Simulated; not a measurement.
# PIr2, r2SCAN: a self-consistent calculation at fixed positions

Program: an electronic-structure code (development build), plane waves with its own PAW datasets. The cell matches entry 1539075 of the Crystallography Open Database, at 0.976 times its volume per atom.

## Input

Lengths are in Å, energies in eV and positions fractional. Keys for the starting density, mixing and convergence are left out.

```yaml
crystal:
  lattice:
    - [0.0, 2.74927094, 2.74927094]
    - [2.74927094, 0.0, 2.74927094]
    - [2.74927094, 2.74927094, 0.0]
  atoms:
    - { symbol: P, position: [0.0, 0.0, 0.0] }
    - { symbol: Ir, position: [0.25, 0.25, 0.25] }
    - { symbol: Ir, position: [0.75, 0.75, 0.75] }
kpoints:
  mp_grid: { grid: [6, 6, 6], shift: [0.0, 0.0, 0.0] }
magnetization:
  spin_polarized: false
scf:
  occupations: { method: fermi_dirac }
  lower_state_search: "off"
hamiltonian:
  pseudopotentials: { kind: paw }
  xc: r2scan
basis:
  ecutwfc: 500
```

## Result

- Free energy: -24658.0008 eV per cell, -8219.3336 eV per atom (its zero depends on the PAW datasets)
- Energy extrapolated to zero smearing: -24657.9832 eV per cell
- Valence electrons: 39
- k-points at the start of the run: 16
- Spin: not polarised

Electrons near each atom are the smooth valence density's integral over a sphere (radii in Å: P 1.39, Ir 1.40). The spheres may overlap, only waves up to 11 Å⁻¹ are summed, and the values aren't ionic charges.

| Atom | Electrons |
|---|---|
| P 1 | 5.89 |
| Ir 2 | 16.46 |
| Ir 3 | 16.46 |

Long-wave Fourier components of the smooth valence density, as its integral over the cell times exp(-iG·r), in electrons:

| h k l | d, Å | Re | Im |
|---|---|---|---|
| 1 1 1 | 3.175 | 1.93 | 0.00 |
| 0 1 0 | 3.175 | 1.93 | 0.00 |
| 1 0 0 | 3.175 | 1.93 | 0.00 |
| 0 0 1 | 3.175 | 1.93 | 0.00 |
| 0 1 1 | 2.749 | -16.8 | 0.00 |
| 1 0 1 | 2.749 | -16.8 | 0.00 |
| 1 1 0 | 2.749 | -16.8 | 0.00 |
| 1 1 2 | 1.944 | 11.0 | 0.00 |
| 1 2 1 | 1.944 | 11.0 | 0.00 |
| 1 -1 0 | 1.944 | 11.0 | 0.00 |
| 2 1 1 | 1.944 | 11.0 | 0.00 |
| 0 1 -1 | 1.944 | 11.0 | 0.00 |
| 1 0 -1 | 1.944 | 11.0 | 0.00 |
| 1 2 2 | 1.658 | -0.21 | 0.00 |

This state isn't known to be the ground state.
